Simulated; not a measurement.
# Cl8Sn4, PBE: a self-consistent calculation at fixed positions

Program: an electronic-structure code (development build), plane waves with its own PAW datasets. The cell is a known structure type with other elements put in, then strained and with its atoms displaced. It was generated, and needn't be a real material.

## Input

Lengths are in Å, energies in eV and positions fractional. Keys for the starting density, mixing and convergence are left out.

```yaml
crystal:
  lattice:
    - [6.686042, -0.001058, 0.000552]
    - [-0.000754, 4.762295, -0.00013]
    - [0.000914, -0.000301, 11.06017]
  atoms:
    - { symbol: Cl, position: [0.404275, 0.275824, 0.522367] }
    - { symbol: Cl, position: [0.082693, 0.767689, 0.02517] }
    - { symbol: Cl, position: [0.927056, 0.239169, 0.974874] }
    - { symbol: Cl, position: [0.597113, 0.758853, 0.477543] }
    - { symbol: Cl, position: [0.390706, 0.253385, 0.850208] }
    - { symbol: Cl, position: [0.103445, 0.730391, 0.369591] }
    - { symbol: Cl, position: [0.902711, 0.29647, 0.624987] }
    - { symbol: Cl, position: [0.60449, 0.746596, 0.145963] }
    - { symbol: Sn, position: [0.214281, 0.241852, 0.071612] }
    - { symbol: Sn, position: [0.280661, 0.735612, 0.591658] }
    - { symbol: Sn, position: [0.701963, 0.280304, 0.411525] }
    - { symbol: Sn, position: [0.789197, 0.747394, 0.915353] }
kpoints:
  mp_grid: { grid: [3, 4, 2], shift: [0.0, 0.0, 0.5] }
magnetization:
  spin_polarized: false
scf:
  occupations: { method: fermi_dirac }
  lower_state_search: "off"
hamiltonian:
  pseudopotentials: { kind: paw }
  xc: pbe
basis:
  ecutwfc: 420
```

## Result

- Free energy: -32739.5452 eV per cell, -2728.2954 eV per atom (its zero depends on the PAW datasets)
- Energy extrapolated to zero smearing: -32739.5452 eV per cell
- Valence electrons: 112
- k-points at the start of the run: 12
- Spin: not polarised

Electrons near each atom are the smooth valence density's integral over a sphere (radii in Å: Cl 1.28, Sn 1.40). The spheres may overlap, only waves up to 11 Å⁻¹ are summed, and the values aren't ionic charges.

| Atom | Electrons |
|---|---|
| Cl 1 | 6.42 |
| Cl 2 | 6.46 |
| Cl 3 | 6.50 |
| Cl 4 | 6.38 |
| Cl 5 | 6.15 |
| Cl 6 | 6.15 |
| Cl 7 | 6.16 |
| Cl 8 | 6.13 |
| Sn 9 | 12.29 |
| Sn 10 | 12.08 |
| Sn 11 | 12.16 |
| Sn 12 | 12.12 |

Long-wave Fourier components of the smooth valence density, as the integral over the cell of the density times exp(-iG·r), in electrons:

| h k l | d, Å | Re | Im |
|---|---|---|---|
| 0 0 1 | 11.060 | -0.42 | 1.06 |
| 1 0 0 | 6.686 | 0.72 | -1.02 |
| 1 0 1 | 5.722 | 19.0 | 0.25 |
| 1 0 -1 | 5.721 | 14.3 | -1.64 |
| 0 0 2 | 5.530 | 40.2 | 0.73 |
| 0 1 0 | 4.762 | -4.69 | 0.38 |
| 0 1 -1 | 4.374 | 7.79 | 0.15 |
| 0 1 1 | 4.374 | 3.22 | -0.95 |
| 1 0 2 | 4.262 | -22.3 | -1.41 |
| 1 0 -2 | 4.261 | 28.2 | -0.54 |
| 1 -1 0 | 3.880 | 2.16 | -2.46 |
| 1 1 0 | 3.878 | -1.11 | -0.55 |
| 0 0 3 | 3.687 | 2.25 | 0.12 |
| 1 -1 1 | 3.661 | 29.1 | 0.81 |

This state isn't known to be the ground state.
